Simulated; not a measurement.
# NiTiGe, r2SCAN: a self-consistent calculation at fixed positions

Program: an electronic-structure code (development build), plane waves with its own PAW datasets. The cell is a known structure type with other elements put in, at an estimated volume. It was generated, and needn't be a real material.

## Input

Lengths are in Å, energies in eV and positions fractional. Keys for the starting density, mixing and convergence are left out.

```yaml
crystal:
  lattice:
    - [0.0, 2.766711, 2.766711]
    - [2.766711, 0.0, 2.766711]
    - [2.766711, 2.766711, 0.0]
  atoms:
    - { symbol: Ni, position: [0.0, 0.0, 0.0] }
    - { symbol: Ti, position: [0.25, 0.25, 0.25] }
    - { symbol: Ge, position: [0.5, 0.5, 0.5] }
kpoints:
  mp_grid: { grid: [6, 6, 6], shift: [0.0, 0.0, 0.0] }
magnetization:
  spin_polarized: false
scf:
  occupations: { method: methfessel_paxton, width: 0.011 }
  lower_state_search: "off"
hamiltonian:
  pseudopotentials: { kind: paw }
  xc: r2scan
basis:
  ecutwfc: 500
```

## Result

- Free energy: -12652.1224 eV per cell, -4217.3741 eV per atom (its zero depends on the PAW datasets)
- Energy extrapolated to zero smearing: -12652.1224 eV per cell
- Valence electrons: 44
- k-points at the start of the run: 16
- Spin: not polarised

Electrons near each atom are the smooth valence density's integral over a sphere (radii in Å: Ni 1.38, Ti 1.40, Ge 1.40). The spheres may overlap, only waves up to 11 Å⁻¹ are summed, and the values aren't ionic charges.

| Atom | Electrons |
|---|---|
| Ni 1 | 17.91 |
| Ti 2 | 11.53 |
| Ge 3 | 13.44 |

Long-wave Fourier components of the smooth valence density, as the integral over the cell of the density times exp(-iG·r), in electrons:

| h k l | d, Å | Re | Im |
|---|---|---|---|
| 0 0 1 | 3.195 | 3.98 | -7.65 |
| 0 1 0 | 3.195 | 3.98 | -7.65 |
| 1 0 0 | 3.195 | 3.98 | -7.65 |
| 1 1 1 | 3.195 | 3.98 | 7.65 |
| 0 1 1 | 2.767 | 15.5 | 0.00 |
| 1 0 1 | 2.767 | 15.5 | 0.00 |
| 1 1 0 | 2.767 | 15.5 | 0.00 |
| 0 1 -1 | 1.956 | 22.1 | 0.00 |
| 1 0 -1 | 1.956 | 22.1 | 0.00 |
| 1 1 2 | 1.956 | 22.1 | 0.00 |
| 1 2 1 | 1.956 | 22.1 | 0.00 |
| 1 -1 0 | 1.956 | 22.1 | 0.00 |
| 2 1 1 | 1.956 | 22.1 | 0.00 |
| 0 1 2 | 1.668 | 2.62 | 3.63 |

This state isn't known to be the ground state. Spin polarisation was switched off, and a magnetic state may lie much lower.
